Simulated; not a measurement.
# BI, a composed functional: a self-consistent calculation at fixed positions

Program: an electronic-structure code (development build), plane waves with its own PAW datasets. The cell is a known structure type with other elements put in, at an estimated volume. It was generated, and needn't be a real material.

## Input

Lengths are in Å, energies in eV and positions fractional. Keys for the starting density, mixing and convergence are left out.

```yaml
crystal:
  lattice:
    - [0.0, 3.115255, 3.115255]
    - [3.115255, 0.0, 3.115255]
    - [3.115255, 3.115255, 0.0]
  atoms:
    - { symbol: B, position: [0.0, 0.0, 0.0] }
    - { symbol: I, position: [0.25, 0.25, 0.25] }
kpoints:
  mp_grid: { grid: [5, 5, 5], shift: [0.0, 0.0, 0.0] }
magnetization:
  spin_polarized: false
scf:
  occupations: { method: gaussian, width: 0.0372 }
  lower_state_search: "off"
hamiltonian:
  pseudopotentials: { kind: paw }
  xc: { exchange: rpbe, correlation: pbe }
basis:
  ecutwfc: 420
```

## Result

- Free energy: -7675.6024 eV per cell, -3837.8012 eV per atom (its zero depends on the PAW datasets)
- Energy extrapolated to zero smearing: -7675.6024 eV per cell
- Valence electrons: 20
- k-points at the start of the run: 10
- Spin: not polarised

Electrons near each atom are the smooth valence density's integral over a sphere (radii in Å: B 1.15, I 1.40). The spheres may overlap, only waves up to 11 Å⁻¹ are summed, and the values aren't ionic charges.

| Atom | Electrons |
|---|---|
| B 1 | 2.10 |
| I 2 | 15.02 |

Long-wave Fourier components of the smooth valence density, as its integral over the cell times exp(-iG·r), in electrons:

| h k l | d, Å | Re | Im |
|---|---|---|---|
| 1 1 1 | 3.597 | 1.60 | 11.6 |
| 0 0 1 | 3.597 | 1.60 | -11.6 |
| 0 1 0 | 3.597 | 1.60 | -11.6 |
| 1 0 0 | 3.597 | 1.60 | -11.6 |
| 0 1 1 | 3.115 | -9.08 | 0.00 |
| 1 0 1 | 3.115 | -9.08 | 0.00 |
| 1 1 0 | 3.115 | -9.08 | 0.00 |
| 1 2 1 | 2.203 | 7.89 | 0.00 |
| 2 1 1 | 2.203 | 7.89 | 0.00 |
| 0 1 -1 | 2.203 | 7.89 | 0.00 |
| 1 0 -1 | 2.203 | 7.89 | 0.00 |
| 1 1 2 | 2.203 | 7.89 | 0.00 |
| 1 -1 0 | 2.203 | 7.89 | 0.00 |
| 0 2 1 | 1.879 | 0.28 | 5.92 |

This state isn't known to be the ground state.
